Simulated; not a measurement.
# Ni2Ti2O6, r2SCAN: a self-consistent calculation at fixed positions

Program: an electronic-structure code (development build), plane waves with its own PAW datasets. The cell is a slab in vacuum. It was generated, and needn't be a real material.

## Input

Lengths are in Å, energies in eV and positions fractional. Keys for the starting density, mixing and convergence are left out.

```yaml
crystal:
  lattice:
    - [5.125284, 0.0, 0.0]
    - [2.613475, 4.919859, 0.0]
    - [0.0, 0.0, 20.7635157]
  atoms:
    - { symbol: Ni, position: [0.662161, 0.029457, 0.40937191] }
    - { symbol: Ni, position: [0.201791, 0.838938, 0.45669141] }
    - { symbol: Ti, position: [0.494204, 0.268526, 0.57245649] }
    - { symbol: Ti, position: [0.925627, 0.409451, 0.51291301] }
    - { symbol: O, position: [0.690633, 0.632474, 0.4487968] }
    - { symbol: O, position: [0.710728, 0.464876, 0.59062809] }
    - { symbol: O, position: [0.212072, 0.567986, 0.53745578] }
    - { symbol: O, position: [0.172513, 0.24634, 0.41825266] }
    - { symbol: O, position: [0.83553, 0.142702, 0.49453833] }
    - { symbol: O, position: [0.276434, 0.075323, 0.55892794] }
kpoints:
  mp_grid: { grid: [4, 4, 1], shift: [0.5, 0.5, 0.0] }
magnetization:
  spin_polarized: false
scf:
  occupations: { method: fermi_dirac }
  lower_state_search: "off"
hamiltonian:
  pseudopotentials: { kind: paw }
  xc: r2scan
efield:
  axis: 3
  dipole_correction: true
basis:
  ecutwfc: 500
```

## Result

- Free energy: -20107.6745 eV per cell, -2010.7674 eV per atom (its zero depends on the PAW datasets)
- Energy extrapolated to zero smearing: -20107.5326 eV per cell
- Valence electrons: 96
- k-points at the start of the run: 8
- Spin: not polarised

Electrons near each atom are the smooth valence density's integral over a sphere (radii in Å: Ni 1.38, Ti 1.40, O 0.95). The spheres may overlap, only waves up to 11 Å⁻¹ are summed, and the values aren't ionic charges.

| Atom | Electrons |
|---|---|
| Ni 1 | 16.88 |
| Ni 2 | 17.08 |
| Ti 3 | 11.66 |
| Ti 4 | 12.08 |
| O 5 | 5.59 |
| O 6 | 5.68 |
| O 7 | 5.71 |
| O 8 | 5.40 |
| O 9 | 5.72 |
| O 10 | 5.62 |

Long-wave Fourier components of the smooth valence density, as the integral over the cell of the density times exp(-iG·r), in electrons:

| h k l | d, Å | Re | Im |
|---|---|---|---|
| 0 0 1 | 20.764 | -87.9 | -6.53 |
| 0 0 2 | 10.382 | 66.1 | 11.1 |
| 0 0 3 | 6.921 | -36.9 | -12.5 |
| 0 0 4 | 5.191 | 8.36 | 10.6 |
| 0 1 0 | 4.920 | 9.21 | -11.0 |
| 0 1 1 | 4.787 | -1.63 | -3.82 |
| 0 1 -1 | 4.787 | -13.3 | 22.1 |
| 1 1 0 | 4.565 | 3.98 | 0.74 |
| 1 0 0 | 4.526 | -1.97 | 1.61 |
| 1 1 1 | 4.458 | -1.02 | 2.87 |
| 1 1 -1 | 4.458 | -8.50 | -1.59 |
| 0 1 2 | 4.446 | -8.34 | 17.6 |
| 0 1 -2 | 4.446 | 13.9 | -26.4 |
| 1 0 1 | 4.422 | 2.67 | -1.74 |

This state isn't known to be the ground state. Spin polarisation was switched off, and a magnetic state may lie much lower.
